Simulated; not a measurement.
# Cu6Se6, RPBE: a self-consistent calculation at fixed positions

Program: an electronic-structure code (development build), plane waves with its own PAW datasets. The cell matches entry 2106770 of the Crystallography Open Database, at 0.977 times its volume per atom.

## Input

Lengths are in Å, energies in eV and positions fractional. Keys for the starting density, mixing and convergence are left out.

```yaml
crystal:
  lattice:
    - [3.66253724, 0.0, 0.0]
    - [-1.83126862, 3.17185053, 0.0]
    - [0.0, 0.0, 11.35376622]
  atoms:
    - { symbol: Cu, position: [0.3333, 0.6667, 0.97] }
    - { symbol: Cu, position: [0.6666, 0.3333, 0.47] }
    - { symbol: Cu, position: [0.3333, 0.6667, 0.53] }
    - { symbol: Cu, position: [0.6667, 0.3334, 0.03] }
    - { symbol: Se, position: [0.3333, 0.6667, 0.25] }
    - { symbol: Se, position: [0.6666, 0.3333, 0.75] }
    - { symbol: Se, position: [0.0, 0.0, 0.113] }
    - { symbol: Se, position: [0.0, 0.0, 0.613] }
    - { symbol: Se, position: [0.0, 0.0, 0.387] }
    - { symbol: Se, position: [0.0, 0.0, 0.887] }
    - { symbol: Cu, position: [0.3333, 0.6667, 0.75] }
    - { symbol: Cu, position: [0.6666, 0.3333, 0.25] }
kpoints:
  mp_grid: { grid: [6, 6, 2], shift: [0.0, 0.0, 0.5] }
magnetization:
  spin_polarized: false
scf:
  occupations: { method: fermi_dirac }
  lower_state_search: "off"
hamiltonian:
  pseudopotentials: { kind: paw }
  xc: rpbe
basis:
  ecutwfc: 420
```

## Result

- Free energy: -72612.0266 eV per cell, -6051.0022 eV per atom (its zero depends on the PAW datasets)
- Energy extrapolated to zero smearing: -72611.9426 eV per cell
- Valence electrons: 210
- k-points at the start of the run: 36
- Spin: not polarised

Electrons near each atom are the smooth valence density's integral over a sphere (radii in Å: Cu 1.40, Se 1.40). The spheres may overlap, only waves up to 11 Å⁻¹ are summed, and the values aren't ionic charges.

| Atom | Electrons |
|---|---|
| Cu 1 | 19.65 |
| Cu 2 | 19.66 |
| Cu 3 | 19.66 |
| Cu 4 | 19.65 |
| Se 5 | 16.26 |
| Se 6 | 16.26 |
| Se 7 | 15.71 |
| Se 8 | 15.71 |
| Se 9 | 15.71 |
| Se 10 | 15.71 |
| Cu 11 | 20.08 |
| Cu 12 | 20.08 |

Long-wave Fourier components of the smooth valence density, as its integral over the cell times exp(-iG·r), in electrons:

| h k l | d, Å | Re | Im |
|---|---|---|---|
| 0 0 2 | 5.677 | 10.2 | 0.00 |
| 0 1 0 | 3.172 | -11.2 | 0.00 |
| 1 0 0 | 3.172 | -11.2 | -0.01 |
| 1 -1 0 | 3.172 | -11.2 | -0.02 |
| 0 1 1 | 3.055 | -15.9 | 0.01 |
| 0 1 -1 | 3.055 | 15.9 | 0.00 |
| 1 0 1 | 3.055 | 15.9 | 0.01 |
| 1 0 -1 | 3.055 | -15.8 | 0.00 |
| 1 -1 1 | 3.055 | -15.9 | 0.00 |
| 1 -1 -1 | 3.055 | 15.9 | 0.00 |
| 0 0 4 | 2.838 | 50.7 | 0.00 |
| 0 1 2 | 2.769 | 4.45 | 0.01 |
| 0 1 -2 | 2.769 | 4.45 | 0.00 |
| 1 0 2 | 2.769 | 4.47 | 0.00 |

This state isn't known to be the ground state.
